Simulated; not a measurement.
# Ag2Fe2S4, PBE: a self-consistent calculation at fixed positions

Program: an electronic-structure code (development build), plane waves with its own PAW datasets. The cell is a known structure type with other elements put in, at an estimated volume. It was generated, and needn't be a real material.

## Input

Lengths are in Å, energies in eV and positions fractional. Keys for the starting density, mixing and convergence are left out.

```yaml
crystal:
  lattice:
    - [0.0, 5.383222, 0.0]
    - [5.383222, 0.0, 0.0]
    - [2.691611, 2.691611, -5.302677]
  atoms:
    - { symbol: Ag, position: [0.0, 0.0, 0.0] }
    - { symbol: Ag, position: [0.75, 0.25, 0.5] }
    - { symbol: Fe, position: [0.5, 0.5, 0.0] }
    - { symbol: Fe, position: [0.25, 0.75, 0.5] }
    - { symbol: S, position: [0.375, 0.3854, 0.75] }
    - { symbol: S, position: [0.6146, 0.125, 0.25] }
    - { symbol: S, position: [0.875, 0.8646, 0.75] }
    - { symbol: S, position: [0.1354, 0.625, 0.25] }
kpoints:
  mp_grid: { grid: [4, 4, 4], shift: [0.0, 0.0, 0.5] }
magnetization:
  spin_polarized: false
scf:
  occupations: { method: fermi_dirac }
  lower_state_search: "off"
hamiltonian:
  pseudopotentials: { kind: paw }
  xc: pbe
basis:
  ecutwfc: 420
```

## Result

- Free energy: -27750.0833 eV per cell, -3468.7604 eV per atom (its zero depends on the PAW datasets)
- Energy extrapolated to zero smearing: -27749.9351 eV per cell
- Valence electrons: 94
- k-points at the start of the run: 11
- Spin: not polarised

Electrons near each atom are the smooth valence density's integral over a sphere (radii in Å: Ag 1.40, Fe 1.40, S 1.32). The spheres may overlap, only waves up to 11 Å⁻¹ are summed, and the values aren't ionic charges.

| Atom | Electrons |
|---|---|
| Ag 1 | 18.37 |
| Ag 2 | 18.37 |
| Fe 3 | 15.72 |
| Fe 4 | 15.72 |
| S 5 | 5.50 |
| S 6 | 5.50 |
| S 7 | 5.50 |
| S 8 | 5.50 |

Long-wave Fourier components of the smooth valence density, as its integral over the cell times exp(-iG·r), in electrons:

| h k l | d, Å | Re | Im |
|---|---|---|---|
| 0 1 0 | 4.800 | 1.73 | -1.73 |
| 0 1 1 | 4.800 | 1.73 | 1.73 |
| 1 0 0 | 4.800 | 1.73 | 1.73 |
| 1 0 1 | 4.800 | 1.73 | -1.73 |
| 1 1 0 | 3.092 | 48.9 | 10.9 |
| 1 1 2 | 3.092 | 48.9 | -10.9 |
| 1 -1 1 | 3.092 | 48.9 | 10.9 |
| 1 -1 -1 | 3.092 | 48.9 | -10.9 |
| 0 1 2 | 2.955 | 1.42 | -1.42 |
| 0 1 -1 | 2.955 | 1.42 | 1.42 |
| 1 0 2 | 2.955 | 1.42 | 1.42 |
| 1 0 -1 | 2.955 | 1.42 | -1.42 |
| 0 2 1 | 2.692 | 36.1 | 0.00 |
| 2 0 1 | 2.692 | 36.1 | 0.00 |

This state isn't known to be the ground state.
